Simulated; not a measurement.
# B6, r2SCAN: a self-consistent calculation at fixed positions

Program: an electronic-structure code (development build), plane waves with its own PAW datasets. The cell is a crystal's, with a point defect. It was generated, and needn't be a real material.

## Input

Lengths are in Å, energies in eV and positions fractional. Keys for the starting density, mixing and convergence are left out.

```yaml
crystal:
  lattice:
    - [4.216916, 0.021777, 0.025384]
    - [0.021777, 4.14716, -0.087848]
    - [0.025384, -0.087848, 4.115907]
  atoms:
    - { symbol: B, position: [0.475017, 0.506141, 0.184412] }
    - { symbol: B, position: [0.496751, 0.479393, 0.757818] }
    - { symbol: B, position: [0.217707, 0.53564, 0.49857] }
    - { symbol: B, position: [0.809751, 0.463988, 0.488246] }
    - { symbol: B, position: [0.501037, 0.194659, 0.52043] }
    - { symbol: B, position: [0.497755, 0.796259, 0.495424] }
kpoints:
  mp_grid: { grid: [4, 4, 5], shift: [0.5, 0.5, 0.0] }
magnetization:
  spin_polarized: false
scf:
  occupations: { method: fermi_dirac }
  lower_state_search: "off"
hamiltonian:
  pseudopotentials: { kind: paw }
  xc: r2scan
basis:
  ecutwfc: 500
```

## Result

- Free energy: -935.0228 eV per cell, -155.8371 eV per atom (its zero depends on the PAW datasets)
- Energy extrapolated to zero smearing: -934.9805 eV per cell
- Valence electrons: 18
- k-points at the start of the run: 40
- Spin: not polarised

Electrons near each atom are the smooth valence density's integral over a sphere (radii in Å: B 1.15). The spheres may overlap, only waves up to 11 Å⁻¹ are summed, and the values aren't ionic charges.

| Atom | Electrons |
|---|---|
| B 1 | 3.18 |
| B 2 | 3.82 |
| B 3 | 3.63 |
| B 4 | 3.18 |
| B 5 | 3.57 |
| B 6 | 3.54 |

Long-wave Fourier components of the smooth valence density, as its integral over the cell times exp(-iG·r), in electrons:

| h k l | d, Å | Re | Im |
|---|---|---|---|
| 1 0 0 | 4.216 | -6.87 | -0.51 |
| 0 1 0 | 4.144 | -6.53 | -0.14 |
| 0 0 1 | 4.113 | -7.00 | 0.27 |
| 0 1 -1 | 2.983 | 0.74 | -0.02 |
| 1 1 0 | 2.972 | 1.73 | 0.45 |
| 1 0 1 | 2.963 | 1.32 | -0.33 |
| 1 -1 0 | 2.940 | 0.42 | 0.28 |
| 1 0 -1 | 2.926 | 1.50 | 0.49 |
| 0 1 1 | 2.859 | 1.65 | -0.08 |
| 1 -1 1 | 2.437 | 2.37 | 0.08 |
| 1 1 -1 | 2.434 | 1.34 | -0.14 |
| 1 1 1 | 2.384 | 0.73 | 0.11 |
| 1 -1 -1 | 2.349 | 1.35 | -0.28 |
| 2 0 0 | 2.108 | 1.67 | 0.40 |

This state isn't known to be the ground state.
